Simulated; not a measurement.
# Ge2Ba2Ga2H2, PBE: a self-consistent calculation at fixed positions

Program: an electronic-structure code (development build), plane waves with its own PAW datasets. The cell is disordered. It was generated, and needn't be a real material.

## Input

Lengths are in Å, energies in eV and positions fractional. Keys for the starting density, mixing and convergence are left out.

```yaml
crystal:
  lattice:
    - [5.922524, 1.456812, -0.358183]
    - [-0.131845, 6.274691, 1.05846]
    - [-0.41105, 0.544307, 5.203936]
  atoms:
    - { symbol: Ge, position: [0.914487, 0.077685, 0.868662] }
    - { symbol: Ge, position: [0.353516, 0.717264, 0.056423] }
    - { symbol: Ba, position: [0.884565, 0.551529, 0.007856] }
    - { symbol: Ba, position: [0.539712, 0.138289, 0.341911] }
    - { symbol: Ga, position: [0.321764, 0.432789, 0.717599] }
    - { symbol: Ga, position: [0.092957, 0.950796, 0.478101] }
    - { symbol: H, position: [0.568783, 0.926867, 0.963888] }
    - { symbol: H, position: [0.865519, 0.772524, 0.377289] }
kpoints:
  mp_grid: { grid: [3, 3, 4], shift: [0.0, 0.5, 0.0] }
magnetization:
  spin_polarized: false
scf:
  occupations: { method: fermi_dirac }
  lower_state_search: "off"
hamiltonian:
  pseudopotentials: { kind: paw }
  xc: pbe
basis:
  ecutwfc: 420
```

## Result

- Free energy: -28087.2461 eV per cell, -3510.9058 eV per atom (its zero depends on the PAW datasets)
- Energy extrapolated to zero smearing: -28087.1838 eV per cell
- Valence electrons: 76
- k-points at the start of the run: 19
- Spin: not polarised

Electrons near each atom are the smooth valence density's integral over a sphere (radii in Å: Ge 1.40, Ba 1.40, Ga 1.40, H 0.66). The spheres may overlap, only waves up to 11 Å⁻¹ are summed, and the values aren't ionic charges.

| Atom | Electrons |
|---|---|
| Ge 1 | 12.72 |
| Ge 2 | 12.68 |
| Ba 3 | 7.43 |
| Ba 4 | 7.42 |
| Ga 5 | 11.74 |
| Ga 6 | 11.85 |
| H 7 | 0.57 |
| H 8 | 0.59 |

Long-wave Fourier components of the smooth valence density, as its integral over the cell times exp(-iG·r), in electrons:

| h k l | d, Å | Re | Im |
|---|---|---|---|
| 0 1 0 | 5.944 | 7.78 | 3.25 |
| 1 0 0 | 5.888 | 6.02 | -12.7 |
| 0 0 1 | 4.978 | 9.22 | 7.94 |
| 1 1 0 | 4.814 | 23.6 | 7.37 |
| 0 1 1 | 4.544 | -0.83 | 3.14 |
| 1 0 -1 | 4.178 | -4.55 | -1.55 |
| 1 -1 0 | 3.749 | 6.56 | 9.31 |
| 1 1 1 | 3.647 | -5.14 | -2.23 |
| 1 -1 -1 | 3.549 | 2.27 | 2.89 |
| 1 0 1 | 3.511 | -0.10 | 11.6 |
| 0 1 -1 | 3.354 | -17.2 | 11.3 |
| 1 1 -1 | 3.300 | 11.5 | -12.2 |
| 0 2 1 | 2.973 | -13.6 | -2.66 |
| 0 2 0 | 2.972 | 11.7 | -4.47 |

This state isn't known to be the ground state.
